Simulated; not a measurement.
# Cs6B2P4, a composed functional: a self-consistent calculation at fixed positions

Program: an electronic-structure code (development build), plane waves with its own PAW datasets. The cell is a slab in vacuum. It was generated, and needn't be a real material.

## Input

Lengths are in Å, energies in eV and positions fractional. Keys for the starting density, mixing and convergence are left out.

```yaml
crystal:
  lattice:
    - [6.962811, 0.0, 0.0]
    - [2.231029, 9.63244, 0.0]
    - [0.0, 0.0, 19.761971]
  atoms:
    - { symbol: Cs, position: [0.628004, 0.90432, 0.28768] }
    - { symbol: Cs, position: [0.332693, 0.278399, 0.056171] }
    - { symbol: Cs, position: [0.23476, 0.638896, 0.22453] }
    - { symbol: Cs, position: [0.834921, 0.027837, 0.083486] }
    - { symbol: Cs, position: [0.732282, 0.542205, 0.119772] }
    - { symbol: Cs, position: [0.128338, 0.160112, 0.259704] }
    - { symbol: B, position: [0.279457, 0.788527, 0.072154] }
    - { symbol: B, position: [0.687049, 0.395798, 0.270237] }
    - { symbol: P, position: [0.164922, 0.668873, 0.032291] }
    - { symbol: P, position: [0.387355, 0.910702, 0.113881] }
    - { symbol: P, position: [0.805925, 0.52102, 0.309404] }
    - { symbol: P, position: [0.575299, 0.2715, 0.229425] }
kpoints:
  mp_grid: { grid: [3, 2, 1], shift: [0.5, 0.0, 0.0] }
magnetization:
  spin_polarized: false
scf:
  occupations: { method: fermi_dirac }
  lower_state_search: "off"
hamiltonian:
  pseudopotentials: { kind: paw }
  xc: { exchange: r2scan, correlation: pbesol }
basis:
  ecutwfc: 500
```

## Result

- Free energy: -37541.3048 eV per cell, -3128.4421 eV per atom (its zero depends on the PAW datasets)
- Energy extrapolated to zero smearing: -37541.3038 eV per cell
- Valence electrons: 80
- k-points at the start of the run: 4
- Spin: not polarised

Electrons near each atom are the smooth valence density's integral over a sphere (radii in Å: Cs 1.40, B 1.15, P 1.39). The spheres may overlap, only waves up to 11 Å⁻¹ are summed, and the values aren't ionic charges.

| Atom | Electrons |
|---|---|
| Cs 1 | 6.69 |
| Cs 2 | 6.69 |
| Cs 3 | 6.69 |
| Cs 4 | 6.69 |
| Cs 5 | 6.69 |
| Cs 6 | 6.69 |
| B 7 | 3.08 |
| B 8 | 2.97 |
| P 9 | 4.65 |
| P 10 | 4.71 |
| P 11 | 4.58 |
| P 12 | 4.68 |

Long-wave Fourier components of the smooth valence density, as the integral over the cell of the density times exp(-iG·r), in electrons:

| h k l | d, Å | Re | Im |
|---|---|---|---|
| 0 0 1 | 19.762 | 30.6 | -57.1 |
| 0 0 2 | 9.881 | -16.0 | -24.0 |
| 0 1 0 | 9.632 | -1.27 | 0.72 |
| 0 1 1 | 8.659 | 0.24 | 3.10 |
| 0 1 -1 | 8.659 | 1.48 | 0.46 |
| 0 1 2 | 6.897 | 3.85 | 1.69 |
| 0 1 -2 | 6.897 | 0.52 | 3.76 |
| 1 0 0 | 6.783 | -5.24 | -0.77 |
| 0 0 3 | 6.587 | 6.17 | -0.43 |
| 1 0 1 | 6.416 | 1.62 | -2.53 |
| 1 0 -1 | 6.416 | -4.69 | -12.0 |
| 1 1 0 | 6.250 | 0.52 | -0.56 |
| 1 1 1 | 5.959 | -0.07 | 6.23 |
| 1 1 -1 | 5.959 | 8.98 | 5.60 |

This state isn't known to be the ground state.
